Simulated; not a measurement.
# CuSc, r2SCAN: a self-consistent calculation at fixed positions

Program: an electronic-structure code (development build), plane waves with its own PAW datasets. The system is an isolated atom, molecule or cluster in a periodic box.

## Input

Lengths are in Å, energies in eV and positions fractional. Keys for the starting density, mixing and convergence are left out.

```yaml
crystal:
  lattice:
    - [10.736068, 0.0, 0.0]
    - [0.0, 8.646027, 0.0]
    - [0.0, 0.0, 12.005216]
  atoms:
    - { symbol: Cu, position: [0.377290659, 0.54839227, 0.323770795], spin: 1.0 }
    - { symbol: Sc, position: [0.622709341, 0.45160773, 0.676229205], spin: 1.0 }
kpoints:
  mp_grid: { grid: [1, 1, 1], shift: [0.0, 0.0, 0.0] }
magnetization:
  spin_polarized: true
scf:
  occupations: { method: fermi_dirac, width: 0.0525 }
hamiltonian:
  pseudopotentials: { kind: paw }
  xc: r2scan
basis:
  ecutwfc: 500
```

## Result

- Free energy: -8764.0925 eV per cell, -4382.0462 eV per atom (its zero depends on the PAW datasets)
- Energy extrapolated to zero smearing: -8764.0921 eV per cell
- Valence electrons: 30
- k-points at the start of the run: 1
- Spin: collinear
- Total spin moment of the cell: about 2.0 μB

Electrons near each atom are the smooth valence density's integral over a sphere (radii in Å: Cu 1.40, Sc 1.40). The spheres may overlap, only waves up to 11 Å⁻¹ are summed, and the values aren't ionic charges. The spin moments are the program's own, from other spheres that don't overlap.

| Atom | Electrons | Spin moment, μB |
|---|---|---|
| Cu 1 | 17.93 | 0.77 |
| Sc 2 | 9.26 | 1.07 |

Long-wave Fourier components of the smooth valence density, as its integral over the cell times exp(-iG·r), in electrons:

| h k l | d, Å | Re | Im |
|---|---|---|---|
| 0 0 1 | 12.005 | -13.0 | -7.46 |
| 1 0 0 | 10.736 | -20.7 | -5.83 |
| 0 1 0 | 8.646 | -26.9 | 2.53 |
| 1 0 1 | 8.003 | -8.41 | 8.06 |
| 1 0 -1 | 8.003 | 26.4 | -2.80 |
| 0 1 1 | 7.016 | 19.1 | 6.14 |
| 0 1 -1 | 7.016 | 4.40 | -8.42 |
| 1 1 0 | 6.734 | 24.3 | 3.85 |
| 1 -1 0 | 6.734 | 13.0 | 7.52 |
| 0 0 2 | 6.003 | -16.0 | 6.83 |
| 1 1 1 | 5.873 | 0.05 | -8.58 |
| 1 1 -1 | 5.873 | -21.3 | 5.14 |
| 1 -1 1 | 5.873 | 15.2 | -7.02 |
| 1 -1 -1 | 5.873 | -26.5 | 0.28 |

This state isn't known to be the ground state.
